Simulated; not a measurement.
# Zn2Au6Rb4, r2SCAN: a self-consistent calculation at fixed positions

Program: an electronic-structure code (development build), plane waves with its own PAW datasets. The cell is a known structure type with other elements put in, at an estimated volume. It was generated, and needn't be a real material.

## Input

Lengths are in Å, energies in eV and positions fractional. Keys for the starting density, mixing and convergence are left out.

```yaml
crystal:
  lattice:
    - [5.528547, 0.0, 0.0]
    - [0.0, 6.585297, 0.0]
    - [0.0, 0.0, 8.835066]
  atoms:
    - { symbol: Zn, position: [0.25, 0.5, 0.57444] }
    - { symbol: Zn, position: [0.75, 0.5, 0.42556] }
    - { symbol: Au, position: [0.25, 0.20949, 0.78478] }
    - { symbol: Au, position: [0.25, 0.79051, 0.78478] }
    - { symbol: Au, position: [0.75, 0.79051, 0.21522] }
    - { symbol: Au, position: [0.75, 0.20949, 0.21522] }
    - { symbol: Au, position: [0.0, 0.0, 0.0] }
    - { symbol: Au, position: [0.5, 0.0, 0.0] }
    - { symbol: Rb, position: [0.25, 0.0, 0.3741] }
    - { symbol: Rb, position: [0.75, 0.0, 0.6259] }
    - { symbol: Rb, position: [0.25, 0.5, 0.1328] }
    - { symbol: Rb, position: [0.75, 0.5, 0.8672] }
kpoints:
  mp_grid: { grid: [3, 3, 2], shift: [0.0, 0.5, 0.0] }
magnetization:
  spin_polarized: false
scf:
  occupations: { method: fermi_dirac }
  lower_state_search: "off"
hamiltonian:
  pseudopotentials: { kind: paw }
  xc: r2scan
basis:
  ecutwfc: 500
```

## Result

- Free energy: -98747.0059 eV per cell, -8228.9172 eV per atom (its zero depends on the PAW datasets)
- Energy extrapolated to zero smearing: -98746.9510 eV per cell
- Valence electrons: 174
- k-points at the start of the run: 8
- Spin: not polarised

Electrons near each atom are the smooth valence density's integral over a sphere (radii in Å: Zn 1.40, Au 1.40, Rb 1.40). The spheres may overlap, only waves up to 11 Å⁻¹ are summed, and the values aren't ionic charges.

| Atom | Electrons |
|---|---|
| Zn 1 | 11.04 |
| Zn 2 | 11.04 |
| Au 3 | 17.92 |
| Au 4 | 17.92 |
| Au 5 | 17.92 |
| Au 6 | 17.92 |
| Au 7 | 17.94 |
| Au 8 | 17.94 |
| Rb 9 | 7.50 |
| Rb 10 | 7.50 |
| Rb 11 | 7.50 |
| Rb 12 | 7.50 |

Long-wave Fourier components of the smooth valence density, as its integral over the cell times exp(-iG·r), in electrons:

| h k l | d, Å | Re | Im |
|---|---|---|---|
| 0 0 1 | 8.835 | 30.4 | 0.00 |
| 0 1 0 | 6.585 | 29.3 | 0.00 |
| 0 1 1 | 5.280 | 36.2 | 0.00 |
| 0 1 -1 | 5.280 | 36.2 | 0.00 |
| 1 0 1 | 4.687 | 51.7 | 0.00 |
| 1 0 -1 | 4.687 | -51.7 | 0.00 |
| 0 0 2 | 4.418 | -14.1 | 0.00 |
| 1 1 1 | 3.818 | 5.44 | 0.00 |
| 1 1 -1 | 3.818 | -5.44 | 0.00 |
| 1 -1 1 | 3.818 | 5.44 | 0.00 |
| 1 -1 -1 | 3.818 | -5.44 | 0.00 |
| 0 1 2 | 3.669 | 4.70 | 0.00 |
| 0 1 -2 | 3.669 | 4.70 | 0.00 |
| 1 0 2 | 3.451 | 7.48 | 0.00 |

This state isn't known to be the ground state.
